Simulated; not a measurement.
# KCdF3, r2SCAN: a self-consistent calculation at fixed positions

Program: an electronic-structure code (development build), plane waves with its own PAW datasets. The cell is a known structure type with other elements put in, then strained and with its atoms displaced. It was generated, and needn't be a real material.

## Input

Lengths are in Å, energies in eV and positions fractional. Keys for the starting density, mixing and convergence are left out.

```yaml
crystal:
  lattice:
    - [4.514198, -0.009515, 0.0231]
    - [-0.009515, 4.421583, 0.002594]
    - [0.0231, 0.002594, 4.57022]
  atoms:
    - { symbol: K, position: [0.953156, 0.020852, 0.982831] }
    - { symbol: Cd, position: [0.549495, 0.529824, 0.495936] }
    - { symbol: F, position: [0.014208, 0.555259, 0.416642] }
    - { symbol: F, position: [0.612493, 0.100323, 0.426732] }
    - { symbol: F, position: [0.482554, 0.503007, 0.99715] }
kpoints:
  mp_grid: { grid: [4, 4, 4], shift: [0.5, 0.5, 0.0] }
magnetization:
  spin_polarized: false
scf:
  occupations: { method: fermi_dirac, width: 0.0422 }
  lower_state_search: "off"
hamiltonian:
  pseudopotentials: { kind: paw }
  xc: r2scan
basis:
  ecutwfc: 500
```

## Result

- Free energy: -12243.7139 eV per cell, -2448.7428 eV per atom (its zero depends on the PAW datasets)
- Energy extrapolated to zero smearing: -12243.7139 eV per cell
- Valence electrons: 50
- k-points at the start of the run: 32
- Spin: not polarised

Electrons near each atom are the smooth valence density's integral over a sphere (radii in Å: K 1.40, Cd 1.40, F 0.96). The spheres may overlap, only waves up to 11 Å⁻¹ are summed, and the values aren't ionic charges.

| Atom | Electrons |
|---|---|
| K 1 | 7.80 |
| Cd 2 | 18.74 |
| F 3 | 6.71 |
| F 4 | 6.77 |
| F 5 | 6.69 |

Long-wave Fourier components of the smooth valence density, as its integral over the cell times exp(-iG·r), in electrons:

| h k l | d, Å | Re | Im |
|---|---|---|---|
| 0 0 1 | 4.570 | -14.6 | -5.72 |
| 1 0 0 | 4.514 | -14.0 | 9.82 |
| 0 1 0 | 4.422 | -16.7 | 0.69 |
| 1 0 1 | 3.228 | 13.0 | -6.45 |
| 1 0 -1 | 3.195 | 10.3 | -6.11 |
| 0 1 1 | 3.180 | 13.3 | -0.43 |
| 0 1 -1 | 3.176 | 14.1 | -3.27 |
| 1 -1 0 | 3.165 | 13.0 | 0.20 |
| 1 1 0 | 3.152 | 16.6 | 2.73 |
| 1 -1 1 | 2.610 | 5.00 | 9.67 |
| 1 1 1 | 2.604 | 6.74 | 3.84 |
| 1 -1 -1 | 2.595 | 6.42 | -0.25 |
| 1 1 -1 | 2.585 | 0.67 | -2.44 |
| 0 0 2 | 2.285 | 24.1 | 9.08 |

This state isn't known to be the ground state.
